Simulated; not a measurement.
# Th2Mg4, PBE: a self-consistent calculation at fixed positions

Program: an electronic-structure code (development build), plane waves with its own PAW datasets. The cell is strained, with displaced atoms. It was generated, and needn't be a real material.

## Input

Lengths are in Å, energies in eV and positions fractional. Keys for the starting density, mixing and convergence are left out.

```yaml
crystal:
  lattice:
    - [-0.007217, 4.208587, 4.208559]
    - [4.211307, -0.008519, 4.209861]
    - [4.210628, 4.209209, -0.00784]
  atoms:
    - { symbol: Th, position: [0.998488, 0.99279, 0.026569] }
    - { symbol: Th, position: [0.219452, 0.274469, 0.265504] }
    - { symbol: Mg, position: [0.640672, 0.636842, 0.632223] }
    - { symbol: Mg, position: [0.145059, 0.597156, 0.628027] }
    - { symbol: Mg, position: [0.635638, 0.61627, 0.138679] }
    - { symbol: Mg, position: [0.611673, 0.124722, 0.638897] }
kpoints:
  mp_grid: { grid: [4, 4, 4], shift: [0.5, 0.5, 0.5] }
magnetization:
  spin_polarized: false
scf:
  occupations: { method: gaussian, width: 0.0254 }
  lower_state_search: "off"
hamiltonian:
  pseudopotentials: { kind: paw }
  xc: pbe
basis:
  ecutwfc: 420
```

## Result

- Free energy: -34162.2325 eV per cell, -5693.7054 eV per atom (its zero depends on the PAW datasets)
- Energy extrapolated to zero smearing: -34162.2317 eV per cell
- Valence electrons: 64
- k-points at the start of the run: 32
- Spin: not polarised

Electrons near each atom are the smooth valence density's integral over a sphere (radii in Å: Th 1.40, Mg 1.40). The spheres may overlap, only waves up to 11 Å⁻¹ are summed, and the values aren't ionic charges.

| Atom | Electrons |
|---|---|
| Th 1 | 8.51 |
| Th 2 | 8.52 |
| Mg 3 | 9.05 |
| Mg 4 | 9.06 |
| Mg 5 | 9.04 |
| Mg 6 | 9.04 |

Long-wave Fourier components of the smooth valence density, as its integral over the cell times exp(-iG·r), in electrons:

| h k l | d, Å | Re | Im |
|---|---|---|---|
| 0 1 0 | 4.870 | -6.55 | 3.95 |
| 0 0 1 | 4.869 | -4.99 | 3.70 |
| 1 0 0 | 4.867 | -3.34 | 4.47 |
| 1 1 1 | 4.856 | -3.38 | -6.43 |
| 0 1 1 | 4.215 | 1.42 | 0.98 |
| 1 0 1 | 4.213 | 1.18 | -1.77 |
| 1 1 0 | 4.213 | -2.62 | 0.20 |
| 1 -1 0 | 2.982 | 7.35 | 1.59 |
| 0 1 -1 | 2.982 | 7.15 | 0.09 |
| 1 0 -1 | 2.982 | 7.02 | 3.14 |
| 1 2 1 | 2.977 | 7.31 | 2.16 |
| 1 1 2 | 2.977 | 7.41 | 1.01 |
| 2 1 1 | 2.976 | 7.46 | 2.40 |
| 1 -1 -1 | 2.543 | 11.2 | 10.9 |

This state isn't known to be the ground state.
